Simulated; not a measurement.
# Co4O8, r2SCAN: a self-consistent calculation at fixed positions

Program: an electronic-structure code (development build), plane waves with its own PAW datasets. The cell is a known structure type with other elements put in, at an estimated volume. It was generated, and needn't be a real material.

## Input

Lengths are in Å, energies in eV and positions fractional. Keys for the starting density, mixing and convergence are left out.

```yaml
crystal:
  lattice:
    - [3.401665, 3.401665, 0.0]
    - [0.0, 3.401665, 4.903969]
    - [3.401665, 0.0, 4.903969]
  atoms:
    - { symbol: Co, position: [0.375, 0.375, 0.875], spin: 3.0 }
    - { symbol: Co, position: [0.875, 0.875, 0.375], spin: -3.0 }
    - { symbol: Co, position: [0.125, 0.125, 0.625], spin: 3.0 }
    - { symbol: Co, position: [0.625, 0.625, 0.125], spin: -3.0 }
    - { symbol: O, position: [0.2215, 0.0285, 0.0285] }
    - { symbol: O, position: [0.7215, 0.5285, 0.5285] }
    - { symbol: O, position: [0.4715, 0.7785, 0.7785] }
    - { symbol: O, position: [0.9715, 0.2785, 0.2785] }
    - { symbol: O, position: [0.2785, 0.4715, 0.4715] }
    - { symbol: O, position: [0.7785, 0.9715, 0.9715] }
    - { symbol: O, position: [0.0285, 0.7215, 0.7215] }
    - { symbol: O, position: [0.5285, 0.2215, 0.2215] }
kpoints:
  mp_grid: { grid: [4, 4, 4], shift: [0.0, 0.5, 0.5] }
magnetization:
  spin_polarized: true
scf:
  occupations: { method: fermi_dirac, width: 0.025 }
hamiltonian:
  pseudopotentials: { kind: paw }
  xc: r2scan
basis:
  ecutwfc: 500
```

## Result

- Free energy: -25060.8488 eV per cell, -2088.4041 eV per atom (its zero depends on the PAW datasets)
- Energy extrapolated to zero smearing: -25060.8423 eV per cell
- Valence electrons: 116
- k-points at the start of the run: 12
- Spin: collinear
- Total spin moment of the cell: about 0.0 μB

Electrons near each atom are the smooth valence density's integral over a sphere (radii in Å: Co 1.39, O 0.95). The spheres may overlap, only waves up to 11 Å⁻¹ are summed, and the values aren't ionic charges. The spin moments are the program's own, from other spheres that don't overlap.

| Atom | Electrons | Spin moment, μB |
|---|---|---|
| Co 1 | 16.82 | 2.61 |
| Co 2 | 16.82 | -2.61 |
| Co 3 | 16.82 | 2.61 |
| Co 4 | 16.82 | -2.61 |
| O 5 | 5.57 | 0.00 |
| O 6 | 5.57 | 0.00 |
| O 7 | 5.57 | 0.00 |
| O 8 | 5.57 | 0.00 |
| O 9 | 5.57 | 0.00 |
| O 10 | 5.57 | 0.00 |
| O 11 | 5.57 | 0.00 |
| O 12 | 5.57 | 0.00 |

Long-wave Fourier components of the smooth valence density, as the integral over the cell of the density times exp(-iG·r), in electrons:

| h k l | d, Å | Re | Im |
|---|---|---|---|
| 1 0 -1 | 2.795 | -47.4 | 0.00 |
| 1 1 2 | 2.795 | -47.4 | 0.00 |
| 1 2 1 | 2.795 | 47.4 | 0.00 |
| 1 -1 0 | 2.795 | 47.4 | 0.00 |
| 0 2 2 | 2.452 | -21.2 | 0.00 |
| 2 1 1 | 2.405 | 13.9 | 0.00 |
| 0 1 -1 | 2.405 | -13.9 | 0.00 |
| 1 3 2 | 1.989 | -15.6 | 0.00 |
| 1 2 3 | 1.989 | -15.6 | 0.00 |
| 1 -2 -1 | 1.989 | 15.6 | 0.00 |
| 1 -1 -2 | 1.989 | 15.6 | 0.00 |
| 2 3 3 | 1.717 | -47.1 | 0.00 |
| 0 1 3 | 1.717 | 47.1 | 0.00 |
| 0 3 1 | 1.717 | 47.1 | 0.00 |

A later search on this cell and these settings reached a state 20 meV per atom lower, so the state above isn't the ground state.
